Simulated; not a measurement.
# Br, PBE: a self-consistent calculation at fixed positions

Program: an electronic-structure code (development build), plane waves with its own PAW datasets. The system is an isolated atom, molecule or cluster in a periodic box.

## Input

Lengths are in Å, energies in eV and positions fractional. Keys for the starting density, mixing and convergence are left out.

```yaml
crystal:
  lattice:
    - [5.350434, 0.0, 0.0]
    - [0.0, 8.077275, 0.0]
    - [0.0, 0.0, 9.044884]
  atoms:
    - { symbol: Br, position: [0.083268, 0.318964, 0.42754] }
kpoints:
  mp_grid: { grid: [1, 1, 1], shift: [0.0, 0.0, 0.0] }
magnetization:
  spin_polarized: false
scf:
  occupations: { method: fermi_dirac }
  lower_state_search: "off"
hamiltonian:
  pseudopotentials: { kind: paw }
  xc: pbe
basis:
  ecutwfc: 420
```

## Result

- Free energy: -2781.7375 eV per cell, -2781.7375 eV per atom (its zero depends on the PAW datasets)
- Energy extrapolated to zero smearing: -2781.6029 eV per cell
- Valence electrons: 7
- k-points at the start of the run: 1
- Spin: not polarised

Electrons near each atom are the smooth valence density's integral over a sphere (radii in Å: Br 1.40). The spheres may overlap, only waves up to 11 Å⁻¹ are summed, and the values aren't ionic charges.

| Atom | Electrons |
|---|---|
| Br 1 | 5.72 |

Long-wave Fourier components of the smooth valence density, as its integral over the cell times exp(-iG·r), in electrons:

| h k l | d, Å | Re | Im |
|---|---|---|---|
| 0 0 1 | 9.045 | -5.66 | -2.77 |
| 0 1 0 | 8.077 | -2.58 | -5.57 |
| 0 1 1 | 6.025 | -0.12 | 5.53 |
| 0 1 -1 | 6.025 | 4.29 | 3.49 |
| 1 0 0 | 5.350 | 4.54 | -2.62 |
| 1 0 1 | 4.605 | -4.72 | 0.32 |
| 1 0 -1 | 4.605 | -2.64 | 3.93 |
| 0 0 2 | 4.522 | 2.84 | 3.65 |
| 1 1 0 | 4.461 | -3.77 | -2.66 |
| 1 -1 0 | 4.461 | 0.41 | 4.60 |
| 0 2 0 | 4.039 | -2.70 | 3.18 |
| 1 1 1 | 4.001 | 2.00 | 3.66 |
| 1 1 -1 | 4.001 | 4.12 | 0.66 |
| 1 -1 1 | 4.001 | 1.49 | -3.89 |

This state isn't known to be the ground state.
